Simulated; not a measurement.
# CsCdN3O5, a composed functional: a self-consistent calculation at fixed positions

Program: an electronic-structure code (development build), plane waves with its own PAW datasets. The cell is a crystal's, with a point defect. It was generated, and needn't be a real material.

## Input

Lengths are in Å, energies in eV and positions fractional. Keys for the starting density, mixing and convergence are left out.

```yaml
crystal:
  lattice:
    - [5.372458, 0.041947, 0.034198]
    - [0.041947, 5.413789, -0.049714]
    - [0.034198, -0.049714, 5.371372]
  atoms:
    - { symbol: Cs, position: [0.995548, 0.99902, 0.003683] }
    - { symbol: Cd, position: [0.489631, 0.515, 0.495972] }
    - { symbol: "N", position: [0.011963, 0.504704, 0.501489] }
    - { symbol: "N", position: [0.499915, 0.00111, 0.495797] }
    - { symbol: "N", position: [0.497206, 0.502198, 0.99936] }
    - { symbol: O, position: [0.000325, 0.236937, 0.504149] }
    - { symbol: O, position: [0.006784, 0.763308, 0.497103] }
    - { symbol: O, position: [0.500632, 0.998441, 0.762205] }
    - { symbol: O, position: [0.244876, 0.504475, 0.005412] }
    - { symbol: O, position: [0.760303, 0.49877, 0.002294] }
kpoints:
  mp_grid: { grid: [4, 4, 4], shift: [0.5, 0.0, 0.0] }
magnetization:
  spin_polarized: false
scf:
  occupations: { method: fermi_dirac }
  lower_state_search: "off"
hamiltonian:
  pseudopotentials: { kind: paw }
  xc: { exchange: pbe, correlation: lda }
total_charge: 2
basis:
  ecutwfc: 420
```

## Result

- Free energy: -18082.1287 eV per cell, -1808.2129 eV per atom (its zero depends on the PAW datasets)
- Energy extrapolated to zero smearing: -18081.9440 eV per cell
- Valence electrons: 72
- k-points at the start of the run: 32
- Spin: not polarised

Electrons near each atom are the smooth valence density's integral over a sphere (radii in Å: Cs 1.40, Cd 1.40, N 1.02, O 0.95). The spheres may overlap, only waves up to 11 Å⁻¹ are summed, and the values aren't ionic charges.

| Atom | Electrons |
|---|---|
| Cs 1 | 6.65 |
| Cd 2 | 18.29 |
| N 3 | 4.91 |
| N 4 | 4.50 |
| N 5 | 5.07 |
| O 6 | 5.40 |
| O 7 | 5.48 |
| O 8 | 5.48 |
| O 9 | 5.55 |
| O 10 | 5.46 |

Long-wave Fourier components of the smooth valence density, as its integral over the cell times exp(-iG·r), in electrons:

| h k l | d, Å | Re | Im |
|---|---|---|---|
| 0 1 0 | 5.413 | -19.4 | 1.95 |
| 1 0 0 | 5.372 | -9.34 | -1.56 |
| 0 0 1 | 5.370 | -14.9 | 4.49 |
| 0 1 -1 | 3.848 | 5.75 | -6.51 |
| 1 1 0 | 3.843 | 11.9 | 0.11 |
| 1 0 1 | 3.823 | 6.49 | -2.79 |
| 1 -1 0 | 3.783 | 10.8 | 2.87 |
| 0 1 1 | 3.777 | 6.06 | 3.83 |
| 1 0 -1 | 3.773 | 6.68 | 5.93 |
| 1 1 -1 | 3.131 | -2.75 | 4.83 |
| 1 -1 1 | 3.126 | -2.35 | -6.85 |
| 1 1 1 | 3.119 | -2.18 | -4.54 |
| 1 -1 -1 | 3.061 | -2.22 | 2.44 |
| 0 2 0 | 2.706 | 26.9 | -2.65 |

This state isn't known to be the ground state.
